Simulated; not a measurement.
# Ni4Sb2Te4, PBE: a self-consistent calculation at fixed positions

Program: an electronic-structure code (development build), plane waves with its own PAW datasets. The cell is strained, with displaced atoms. It was generated, and needn't be a real material.

## Input

Lengths are in Å, energies in eV and positions fractional. Keys for the starting density, mixing and convergence are left out.

```yaml
crystal:
  lattice:
    - [1.883107, 3.377325, 0.05451]
    - [-1.867528, 3.368331, -0.00438]
    - [0.236253, 0.116112, 16.289055]
  atoms:
    - { symbol: Ni, position: [0.991803, 0.003204, 0.165429] }
    - { symbol: Ni, position: [0.998438, 0.002361, 0.663642] }
    - { symbol: Ni, position: [0.997791, 0.989061, 0.334293] }
    - { symbol: Ni, position: [0.000232, 0.000187, 0.832939] }
    - { symbol: Sb, position: [0.324753, 0.33229, 0.249874] }
    - { symbol: Sb, position: [0.667851, 0.667306, 0.748439] }
    - { symbol: Te, position: [0.353696, 0.333158, 0.588374] }
    - { symbol: Te, position: [0.66164, 0.671444, 0.08647] }
    - { symbol: Te, position: [0.331703, 0.337689, 0.909723] }
    - { symbol: Te, position: [0.665562, 0.670299, 0.412989] }
kpoints:
  mp_grid: { grid: [6, 6, 2], shift: [0.0, 0.0, 0.5] }
magnetization:
  spin_polarized: false
scf:
  occupations: { method: fermi_dirac }
  lower_state_search: "off"
hamiltonian:
  pseudopotentials: { kind: paw }
  xc: pbe
basis:
  ecutwfc: 420
```

## Result

- Free energy: -64250.0594 eV per cell, -6425.0059 eV per atom (its zero depends on the PAW datasets)
- Energy extrapolated to zero smearing: -64249.9625 eV per cell
- Valence electrons: 166
- k-points at the start of the run: 36
- Spin: not polarised

Electrons near each atom are the smooth valence density's integral over a sphere (radii in Å: Ni 1.38, Sb 1.40, Te 1.40). The spheres may overlap, only waves up to 11 Å⁻¹ are summed, and the values aren't ionic charges.

| Atom | Electrons |
|---|---|
| Ni 1 | 17.92 |
| Ni 2 | 17.98 |
| Ni 3 | 17.92 |
| Ni 4 | 17.95 |
| Sb 5 | 13.25 |
| Sb 6 | 13.25 |
| Te 7 | 14.15 |
| Te 8 | 14.13 |
| Te 9 | 14.14 |
| Te 10 | 14.13 |

Long-wave Fourier components of the smooth valence density, as its integral over the cell times exp(-iG·r), in electrons:

| h k l | d, Å | Re | Im |
|---|---|---|---|
| 0 0 1 | 16.282 | -0.51 | 0.41 |
| 0 0 2 | 8.141 | -34.7 | -0.48 |
| 0 0 3 | 5.427 | -0.03 | 0.02 |
| 0 0 4 | 4.071 | -38.3 | -0.73 |
| 1 1 0 | 3.373 | 27.8 | 2.02 |
| 1 1 1 | 3.312 | -1.99 | 0.21 |
| 1 1 -1 | 3.293 | 0.23 | -1.86 |
| 1 0 0 | 3.283 | 26.3 | 1.30 |
| 0 1 0 | 3.271 | 27.5 | 0.84 |
| 0 0 5 | 3.256 | 0.69 | -1.58 |
| 1 0 1 | 3.240 | 2.48 | -1.44 |
| 0 1 -1 | 3.219 | -2.99 | 0.10 |
| 1 0 -1 | 3.198 | -1.23 | 0.28 |
| 0 1 1 | 3.195 | 2.35 | -0.89 |

This state isn't known to be the ground state.
